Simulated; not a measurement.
# Pd3Cd3Nd3, r2SCAN: a self-consistent calculation at fixed positions

Program: an electronic-structure code (development build), plane waves with its own PAW datasets. The cell is a known structure type with other elements put in, at an estimated volume. It was generated, and needn't be a real material.

## Input

Lengths are in Å, energies in eV and positions fractional. Keys for the starting density, mixing and convergence are left out.

```yaml
crystal:
  lattice:
    - [7.533447, 0.0, 0.0]
    - [-3.766723, 6.52416, 0.0]
    - [0.0, 0.0, 3.961401]
  atoms:
    - { symbol: Pd, position: [0.3333, 0.6667, 0.0] }
    - { symbol: Pd, position: [0.6667, 0.3333, 0.0] }
    - { symbol: Cd, position: [0.25, 0.0, 0.0] }
    - { symbol: Cd, position: [0.75, 0.75, 0.0] }
    - { symbol: Cd, position: [0.0, 0.25, 0.0] }
    - { symbol: Pd, position: [0.0, 0.0, 0.5] }
    - { symbol: Nd, position: [0.59, 0.0, 0.5] }
    - { symbol: Nd, position: [0.41, 0.41, 0.5] }
    - { symbol: Nd, position: [0.0, 0.59, 0.5] }
kpoints:
  mp_grid: { grid: [3, 3, 5], shift: [0.0, 0.0, 0.5] }
magnetization:
  spin_polarized: false
scf:
  occupations: { method: fermi_dirac }
  lower_state_search: standard
hamiltonian:
  pseudopotentials: { kind: paw }
  xc: r2scan
basis:
  ecutwfc: 500
```

## Result

- Free energy: -67795.1380 eV per cell, -7532.7931 eV per atom (its zero depends on the PAW datasets)
- Energy extrapolated to zero smearing: -67794.5907 eV per cell
- Valence electrons: 156
- k-points at the start of the run: 23 (the crystal's symmetry wasn't imposed)
- Spin: not polarised

Electrons near each atom are the smooth valence density's integral over a sphere (radii in Å: Pd 1.40, Cd 1.40, Nd 1.40). The spheres may overlap, only waves up to 11 Å⁻¹ are summed, and the values aren't ionic charges.

| Atom | Electrons |
|---|---|
| Pd 1 | 17.42 |
| Pd 2 | 17.42 |
| Cd 3 | 18.92 |
| Cd 4 | 18.92 |
| Cd 5 | 18.92 |
| Pd 6 | 17.45 |
| Nd 7 | 11.54 |
| Nd 8 | 11.54 |
| Nd 9 | 11.54 |

Long-wave Fourier components of the smooth valence density, as its integral over the cell times exp(-iG·r), in electrons:

| h k l | d, Å | Re | Im |
|---|---|---|---|
| 0 1 0 | 6.524 | 10.2 | 0.00 |
| 1 0 0 | 6.524 | 10.2 | 0.00 |
| 1 -1 0 | 6.524 | 10.2 | 0.00 |
| 0 0 1 | 3.961 | 35.0 | 0.00 |
| 1 1 0 | 3.767 | 14.9 | -14.3 |
| 1 -2 0 | 3.767 | 14.9 | -14.3 |
| 2 -1 0 | 3.767 | 14.9 | 14.3 |
| 0 1 1 | 3.386 | -5.90 | 0.00 |
| 0 1 -1 | 3.386 | -5.91 | 0.00 |
| 1 0 1 | 3.386 | -5.90 | 0.00 |
| 1 0 -1 | 3.386 | -5.91 | 0.00 |
| 1 -1 1 | 3.386 | -5.92 | 0.00 |
| 1 -1 -1 | 3.386 | -5.92 | 0.00 |
| 0 2 0 | 3.262 | -0.88 | 0.00 |

This state isn't known to be the ground state.
